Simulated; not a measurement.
# Y2As4Cu2B, a composed functional: a self-consistent calculation at fixed positions

Program: an electronic-structure code (development build), plane waves with its own PAW datasets. The cell is a crystal's, with a point defect. It was generated, and needn't be a real material.

## Input

Lengths are in Å, energies in eV and positions fractional. Keys for the starting density, mixing and convergence are left out.

```yaml
crystal:
  lattice:
    - [4.076675, 0.00541, 0.009084]
    - [0.00541, 4.065635, 0.00476]
    - [0.023085, 0.012097, 10.326265]
  atoms:
    - { symbol: "Y", position: [0.26345, 0.24729, 0.23677] }
    - { symbol: "Y", position: [0.781793, 0.756714, 0.746988] }
    - { symbol: As, position: [0.751514, 0.220801, 0.003083] }
    - { symbol: As, position: [0.26114, 0.729326, 0.003215] }
    - { symbol: As, position: [0.754203, 0.739396, 0.327181] }
    - { symbol: As, position: [0.292048, 0.245302, 0.657289] }
    - { symbol: Cu, position: [0.75419, 0.244928, 0.497448] }
    - { symbol: Cu, position: [0.241159, 0.750169, 0.499561] }
    - { symbol: B, position: [0.249889, 0.174448, 0.905441] }
kpoints:
  mp_grid: { grid: [5, 5, 2], shift: [0.5, 0.0, 0.5] }
magnetization:
  spin_polarized: false
scf:
  occupations: { method: fermi_dirac }
  lower_state_search: "off"
hamiltonian:
  pseudopotentials: { kind: paw }
  xc: { exchange: r2scan, correlation: pbesol }
basis:
  ecutwfc: 500
```

## Result

- Free energy: -40646.2016 eV per cell, -4516.2446 eV per atom (its zero depends on the PAW datasets)
- Energy extrapolated to zero smearing: -40646.1498 eV per cell
- Valence electrons: 123
- k-points at the start of the run: 25
- Spin: not polarised

Electrons near each atom are the smooth valence density's integral over a sphere (radii in Å: Y 1.40, As 1.40, Cu 1.40, B 1.15). The spheres may overlap, only waves up to 11 Å⁻¹ are summed, and the values aren't ionic charges.

| Atom | Electrons |
|---|---|
| Y 1 | 8.76 |
| Y 2 | 8.74 |
| As 3 | 14.15 |
| As 4 | 14.24 |
| As 5 | 14.16 |
| As 6 | 14.27 |
| Cu 7 | 18.41 |
| Cu 8 | 18.40 |
| B 9 | 2.64 |

Long-wave Fourier components of the smooth valence density, as its integral over the cell times exp(-iG·r), in electrons:

| h k l | d, Å | Re | Im |
|---|---|---|---|
| 0 0 1 | 10.326 | -19.9 | -0.07 |
| 0 0 2 | 5.163 | 32.5 | -1.12 |
| 1 0 0 | 4.077 | -1.39 | -1.58 |
| 0 1 0 | 4.066 | 2.01 | -1.59 |
| 1 0 1 | 3.798 | 7.37 | -2.33 |
| 1 0 -1 | 3.786 | -8.49 | -0.46 |
| 0 1 1 | 3.786 | 8.49 | 0.69 |
| 0 1 -1 | 3.780 | -6.65 | -2.49 |
| 0 0 3 | 3.442 | 11.3 | 2.49 |
| 1 0 2 | 3.207 | -16.9 | 0.41 |
| 0 1 2 | 3.198 | -16.1 | -2.48 |
| 1 0 -2 | 3.193 | 18.6 | -5.24 |
| 0 1 -2 | 3.191 | 18.5 | -1.94 |
| 1 1 0 | 2.882 | 17.9 | 6.02 |

This state isn't known to be the ground state.
